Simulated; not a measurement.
# Pd3LuB, PBE: a self-consistent calculation at fixed positions

Program: an electronic-structure code (development build), plane waves with its own PAW datasets. The cell matches entry 1511229 of the Crystallography Open Database, at 0.983 times its volume per atom.

## Input

Lengths are in Å, energies in eV and positions fractional. Keys for the starting density, mixing and convergence are left out.

```yaml
crystal:
  lattice:
    - [4.066274, 0.0, 0.0]
    - [0.0, 4.066274, 0.0]
    - [0.0, 0.0, 4.066274]
  atoms:
    - { symbol: Pd, position: [0.0, 0.5, 0.5] }
    - { symbol: Pd, position: [0.5, 0.0, 0.5] }
    - { symbol: Pd, position: [0.5, 0.5, 0.0] }
    - { symbol: Lu, position: [0.0, 0.0, 0.0] }
    - { symbol: B, position: [0.5, 0.5, 0.5] }
kpoints:
  mp_grid: { grid: [5, 5, 5], shift: [0.5, 0.5, 0.5] }
magnetization:
  spin_polarized: false
scf:
  occupations: { method: fermi_dirac, width: 0.0119 }
  lower_state_search: "off"
hamiltonian:
  pseudopotentials: { kind: paw }
  xc: pbe
basis:
  ecutwfc: 420
```

## Result

- Free energy: -35808.9574 eV per cell, -7161.7915 eV per atom (its zero depends on the PAW datasets)
- Energy extrapolated to zero smearing: -35808.9563 eV per cell
- Valence electrons: 82
- k-points at the start of the run: 10
- Spin: not polarised

Electrons near each atom are the smooth valence density's integral over a sphere (radii in Å: Pd 1.40, Lu 1.40, B 1.15). The spheres may overlap, only waves up to 11 Å⁻¹ are summed, and the values aren't ionic charges.

| Atom | Electrons |
|---|---|
| Pd 1 | 17.81 |
| Pd 2 | 17.81 |
| Pd 3 | 17.81 |
| Lu 4 | 23.05 |
| B 5 | 3.67 |

Long-wave Fourier components of the smooth valence density, as its integral over the cell times exp(-iG·r), in electrons:

| h k l | d, Å | Re | Im |
|---|---|---|---|
| 0 0 1 | 4.066 | 3.88 | 0.00 |
| 0 1 0 | 4.066 | 3.88 | 0.00 |
| 1 0 0 | 4.066 | 3.88 | 0.00 |
| 0 1 1 | 2.875 | 6.75 | 0.00 |
| 0 1 -1 | 2.875 | 6.75 | 0.00 |
| 1 0 1 | 2.875 | 6.75 | 0.00 |
| 1 0 -1 | 2.875 | 6.75 | 0.00 |
| 1 1 0 | 2.875 | 6.75 | 0.00 |
| 1 -1 0 | 2.875 | 6.75 | 0.00 |
| 1 1 1 | 2.348 | 41.1 | 0.00 |
| 1 1 -1 | 2.348 | 41.1 | 0.00 |
| 1 -1 1 | 2.348 | 41.1 | 0.00 |
| 1 -1 -1 | 2.348 | 41.1 | 0.00 |
| 0 0 2 | 2.033 | 35.9 | 0.00 |

This state isn't known to be the ground state.
